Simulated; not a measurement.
# Y2O8Ta2, r2SCAN: a self-consistent calculation at fixed positions

Program: an electronic-structure code (development build), plane waves with its own PAW datasets. The cell is a slab in vacuum. It was generated, and needn't be a real material.

## Input

Lengths are in Å, energies in eV and positions fractional. Keys for the starting density, mixing and convergence are left out.

```yaml
crystal:
  lattice:
    - [5.268525, 0.0, 0.0]
    - [-0.51559, -5.134232, 0.0]
    - [0.0, 0.0, 21.6197966]
  atoms:
    - { symbol: "Y", position: [0.18702, 0.00735, 0.60684182] }
    - { symbol: "Y", position: [0.733087, 0.0148, 0.47975559] }
    - { symbol: O, position: [0.478308, 0.256556, 0.5182479] }
    - { symbol: O, position: [0.023002, 0.748941, 0.52097048] }
    - { symbol: O, position: [0.506726, 0.746085, 0.54987201] }
    - { symbol: O, position: [0.004514, 0.274017, 0.54510536] }
    - { symbol: Ta, position: [0.253684, 0.489762, 0.49165588] }
    - { symbol: Ta, position: [0.70528, 0.480807, 0.5870307] }
    - { symbol: O, position: [0.094129, 0.252758, 0.43826603] }
    - { symbol: O, position: [0.397337, 0.754588, 0.4355399] }
    - { symbol: O, position: [0.874917, 0.729867, 0.39315819] }
    - { symbol: O, position: [0.581272, 0.257197, 0.39413621] }
kpoints:
  mp_grid: { grid: [4, 4, 1], shift: [0.5, 0.0, 0.0] }
magnetization:
  spin_polarized: false
scf:
  occupations: { method: fermi_dirac }
  lower_state_search: "off"
hamiltonian:
  pseudopotentials: { kind: paw }
  xc: r2scan
efield:
  axis: 3
  dipole_correction: true
basis:
  ecutwfc: 500
```

## Result

- Free energy: -32152.2647 eV per cell, -2679.3554 eV per atom (its zero depends on the PAW datasets)
- Energy extrapolated to zero smearing: -32152.0545 eV per cell
- Valence electrons: 96
- k-points at the start of the run: 8
- Spin: not polarised

Electrons near each atom are the smooth valence density's integral over a sphere (radii in Å: Y 1.40, O 0.95, Ta 1.40). The spheres may overlap, only waves up to 11 Å⁻¹ are summed, and the values aren't ionic charges.

| Atom | Electrons |
|---|---|
| Y 1 | 8.72 |
| Y 2 | 9.04 |
| O 3 | 5.89 |
| O 4 | 5.74 |
| O 5 | 5.78 |
| O 6 | 5.83 |
| Ta 7 | 12.36 |
| Ta 8 | 10.95 |
| O 9 | 5.70 |
| O 10 | 5.60 |
| O 11 | 5.14 |
| O 12 | 5.18 |

Long-wave Fourier components of the smooth valence density, as the integral over the cell of the density times exp(-iG·r), in electrons:

| h k l | d, Å | Re | Im |
|---|---|---|---|
| 0 0 1 | 21.620 | -86.4 | 4.07 |
| 0 0 2 | 10.810 | 61.7 | -6.27 |
| 0 0 3 | 7.207 | -32.1 | 6.29 |
| 0 0 4 | 5.405 | 7.70 | -5.25 |
| 1 0 0 | 5.242 | -1.46 | -1.01 |
| 0 1 0 | 5.134 | -5.72 | -2.91 |
| 1 0 1 | 5.095 | 3.10 | 2.87 |
| 1 0 -1 | 5.095 | -0.23 | 0.81 |
| 0 1 1 | 4.995 | 6.20 | 2.18 |
| 0 1 -1 | 4.995 | 5.09 | 3.20 |
| 1 0 2 | 4.717 | -2.89 | -5.37 |
| 1 0 -2 | 4.717 | 0.33 | -2.44 |
| 0 1 2 | 4.638 | -6.05 | -0.54 |
| 0 1 -2 | 4.638 | -4.59 | -3.78 |

This state isn't known to be the ground state.
